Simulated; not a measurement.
# ClBi2O4TmPb2Br2F2, PBE: a self-consistent calculation at fixed positions

Program: an electronic-structure code (development build), plane waves with its own PAW datasets. The cell is a stack of two films. It was generated, and needn't be a real material.

## Input

Lengths are in Å, energies in eV and positions fractional. Keys for the starting density, mixing and convergence are left out.

```yaml
crystal:
  lattice:
    - [4.16858, -0.063247, -0.128788]
    - [-0.1299, 8.294708, -0.101349]
    - [-0.272698, -0.104485, 8.418059]
  atoms:
    - { symbol: Cl, position: [0.776679, 0.360477, 0.119313] }
    - { symbol: Bi, position: [0.316782, 0.602331, 0.346064] }
    - { symbol: Bi, position: [0.31281, 0.118847, 0.339544] }
    - { symbol: O, position: [0.771524, 0.702179, 0.346711] }
    - { symbol: O, position: [0.303345, 0.702131, 0.09221] }
    - { symbol: O, position: [0.766066, 0.006622, 0.326468] }
    - { symbol: O, position: [0.305482, 0.01869, 0.1318] }
    - { symbol: Tm, position: [0.782583, 0.878135, 0.106138] }
    - { symbol: Pb, position: [0.856067, 0.208227, 0.607436] }
    - { symbol: Pb, position: [0.360024, 0.851651, 0.839865] }
    - { symbol: Br, position: [0.890104, 0.702784, 0.608993] }
    - { symbol: Br, position: [0.423421, 0.385785, 0.847171] }
    - { symbol: F, position: [0.346983, 0.04504, 0.61332] }
    - { symbol: F, position: [0.862177, 0.025939, 0.824465] }
kpoints:
  mp_grid: { grid: [4, 2, 2], shift: [0.0, 0.0, 0.0] }
magnetization:
  spin_polarized: false
scf:
  occupations: { method: fermi_dirac }
  lower_state_search: "off"
hamiltonian:
  pseudopotentials: { kind: paw }
  xc: pbe
basis:
  ecutwfc: 420
```

## Result

- Free energy: -72049.3194 eV per cell, -5146.3800 eV per atom (its zero depends on the PAW datasets)
- Energy extrapolated to zero smearing: -72049.0580 eV per cell
- Valence electrons: 140
- k-points at the start of the run: 12
- Spin: not polarised

Electrons near each atom are the smooth valence density's integral over a sphere (radii in Å: Cl 1.28, Bi 1.40, O 0.95, Tm 1.40, Pb 1.40, Br 1.40, F 0.96). The spheres may overlap, only waves up to 11 Å⁻¹ are summed, and the values aren't ionic charges.

| Atom | Electrons |
|---|---|
| Cl 1 | 6.11 |
| Bi 2 | 12.70 |
| Bi 3 | 13.00 |
| O 4 | 5.65 |
| O 5 | 5.53 |
| O 6 | 5.67 |
| O 7 | 5.73 |
| Tm 8 | 20.95 |
| Pb 9 | 11.80 |
| Pb 10 | 11.86 |
| Br 11 | 6.09 |
| Br 12 | 5.97 |
| F 13 | 6.69 |
| F 14 | 6.67 |

Long-wave Fourier components of the smooth valence density, as its integral over the cell times exp(-iG·r), in electrons:

| h k l | d, Å | Re | Im |
|---|---|---|---|
| 0 0 1 | 8.403 | 3.38 | -19.5 |
| 0 1 0 | 8.290 | 36.0 | 15.8 |
| 0 1 -1 | 5.980 | -3.79 | 17.1 |
| 0 1 1 | 5.826 | 20.6 | 17.4 |
| 0 0 2 | 4.202 | -12.1 | -6.86 |
| 1 0 0 | 4.161 | -6.01 | 5.06 |
| 0 2 0 | 4.145 | 2.09 | -3.48 |
| 1 0 -1 | 3.827 | -5.36 | 3.92 |
| 0 1 -2 | 3.788 | -3.23 | 11.9 |
| 1 -1 0 | 3.767 | 3.60 | 11.7 |
| 0 2 -1 | 3.756 | 13.5 | 45.0 |
| 0 1 2 | 3.709 | -5.53 | -10.3 |
| 0 2 1 | 3.679 | -5.01 | 33.8 |
| 1 1 0 | 3.672 | -0.02 | 5.38 |

This state isn't known to be the ground state.
